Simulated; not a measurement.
# I6Ti2, LDA: a self-consistent calculation at fixed positions

Program: an electronic-structure code (development build), plane waves with its own PAW datasets. The cell matches entry 1528315 of the Crystallography Open Database, at 1.018 times its volume per atom.

## Input

Lengths are in Å, energies in eV and positions fractional. Keys for the starting density, mixing and convergence are left out.

```yaml
crystal:
  lattice:
    - [7.184356, 0.0, 0.0]
    - [-3.592178, 6.221837, 0.0]
    - [0.0, 0.0, 6.549175]
  atoms:
    - { symbol: I, position: [0.31705, 0.0, 0.25] }
    - { symbol: I, position: [0.31705, 0.31705, 0.75] }
    - { symbol: I, position: [0.0, 0.31705, 0.25] }
    - { symbol: I, position: [0.68295, 0.0, 0.75] }
    - { symbol: I, position: [0.68295, 0.68295, 0.25] }
    - { symbol: I, position: [0.0, 0.68295, 0.75] }
    - { symbol: Ti, position: [0.0, 0.0, 0.0] }
    - { symbol: Ti, position: [0.0, 0.0, 0.5] }
kpoints:
  mp_grid: { grid: [3, 3, 3], shift: [0.0, 0.0, 0.0] }
magnetization:
  spin_polarized: false
scf:
  occupations: { method: methfessel_paxton, width: 0.0351 }
  lower_state_search: "off"
hamiltonian:
  pseudopotentials: { kind: paw }
  xc: lda
basis:
  ecutwfc: 420
```

## Result

- Free energy: -49041.7918 eV per cell, -6130.2240 eV per atom (its zero depends on the PAW datasets)
- Energy extrapolated to zero smearing: -49041.7930 eV per cell
- Valence electrons: 126
- k-points at the start of the run: 6
- Spin: not polarised

Electrons near each atom are the smooth valence density's integral over a sphere (radii in Å: I 1.40, Ti 1.40). The spheres may overlap, only waves up to 11 Å⁻¹ are summed, and the values aren't ionic charges.

| Atom | Electrons |
|---|---|
| I 1 | 15.10 |
| I 2 | 15.10 |
| I 3 | 15.10 |
| I 4 | 15.10 |
| I 5 | 15.10 |
| I 6 | 15.10 |
| Ti 7 | 10.74 |
| Ti 8 | 10.74 |

Long-wave Fourier components of the smooth valence density, as its integral over the cell times exp(-iG·r), in electrons:

| h k l | d, Å | Re | Im |
|---|---|---|---|
| 1 0 0 | 6.222 | 26.1 | 0.00 |
| 1 -1 0 | 6.222 | 26.1 | 0.00 |
| 0 1 0 | 6.222 | 26.1 | 0.00 |
| 2 -1 0 | 3.592 | -17.9 | 0.00 |
| 1 1 0 | 3.592 | -17.9 | 0.00 |
| 1 -2 0 | 3.592 | -17.9 | 0.00 |
| 0 0 2 | 3.275 | -49.9 | 0.00 |
| 2 -1 1 | 3.150 | 54.1 | 0.00 |
| 2 -1 -1 | 3.150 | -54.1 | 0.00 |
| 1 1 1 | 3.150 | -54.1 | 0.00 |
| 1 1 -1 | 3.150 | 54.1 | 0.00 |
| 1 -2 1 | 3.150 | -54.1 | 0.00 |
| 1 -2 -1 | 3.150 | 54.1 | 0.00 |
| 2 0 0 | 3.111 | 7.76 | 0.00 |

This state isn't known to be the ground state.
